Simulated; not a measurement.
# K2Se2, a composed functional: a self-consistent calculation at fixed positions

Program: an electronic-structure code (development build), plane waves with its own PAW datasets. The cell is a known structure type with other elements put in, then strained and with its atoms displaced. It was generated, and needn't be a real material.

## Input

Lengths are in Å, energies in eV and positions fractional. Keys for the starting density, mixing and convergence are left out.

```yaml
crystal:
  lattice:
    - [2.103327, 3.818441, 0.08115]
    - [-2.125231, 3.831087, 0.042561]
    - [0.062748, 0.116139, 7.049655]
  atoms:
    - { symbol: K, position: [0.029416, 0.947318, 0.011049] }
    - { symbol: K, position: [0.02185, 0.040313, 0.535442] }
    - { symbol: Se, position: [0.371696, 0.300209, 0.238391] }
    - { symbol: Se, position: [0.675495, 0.649544, 0.773724] }
kpoints:
  mp_grid: { grid: [3, 3, 2], shift: [0, 0, 0] }
magnetization:
  spin_polarized: false
scf:
  occupations: { method: fermi_dirac, width: 0.0268 }
hamiltonian:
  pseudopotentials: { kind: paw }
  xc:
    exchange: pbe
    correlation: pbe
    exx: [{ coeff: 0.299, omega: 0.67 }, { coeff: 0.059 }]
basis:
  ecutwfc: 420
```

## Result

The hybrid ran on the mesh above. Its free energy and density were then corrected to a 5×5×3 mesh, by adding the change that a PBE run showed between the two meshes.

- Free energy: -14019.0184 eV per cell, -3504.7546 eV per atom (its zero depends on the PAW datasets)
- Valence electrons: 50
- k-points at the start of the run: 10
- Spin: not polarised

Electrons near each atom are the smooth valence density's integral over a sphere (radii in Å: K 1.40, Se 1.40). The spheres may overlap, only waves up to 11 Å⁻¹ are summed, and the values aren't ionic charges.

| Atom | Electrons |
|---|---|
| K 1 | 7.99 |
| K 2 | 7.93 |
| Se 3 | 14.82 |
| Se 4 | 14.90 |

Long-wave Fourier components of the smooth valence density, as its integral over the cell times exp(-iG·r), in electrons:

| h k l | d, Å | Re | Im |
|---|---|---|---|
| 0 0 1 | 7.046 | 3.50 | 1.08 |
| 1 1 0 | 3.823 | 0.09 | -1.57 |
| 0 1 0 | 3.710 | 0.31 | -1.32 |
| 1 0 0 | 3.690 | -2.35 | 0.21 |
| 0 0 2 | 3.523 | -12.4 | -1.48 |
| 1 1 1 | 3.407 | 20.5 | 3.09 |
| 1 1 -1 | 3.315 | -21.6 | 1.08 |
| 1 0 1 | 3.312 | -19.6 | 4.28 |
| 0 1 -1 | 3.283 | 18.3 | 6.01 |
| 0 1 1 | 3.283 | -21.0 | 1.31 |
| 1 0 -1 | 3.227 | 16.9 | -2.94 |
| 1 1 2 | 2.634 | 20.1 | -4.08 |
| 1 0 2 | 2.590 | 15.1 | -5.44 |
| 0 1 -2 | 2.555 | 20.1 | 5.61 |

This state isn't known to be the ground state.
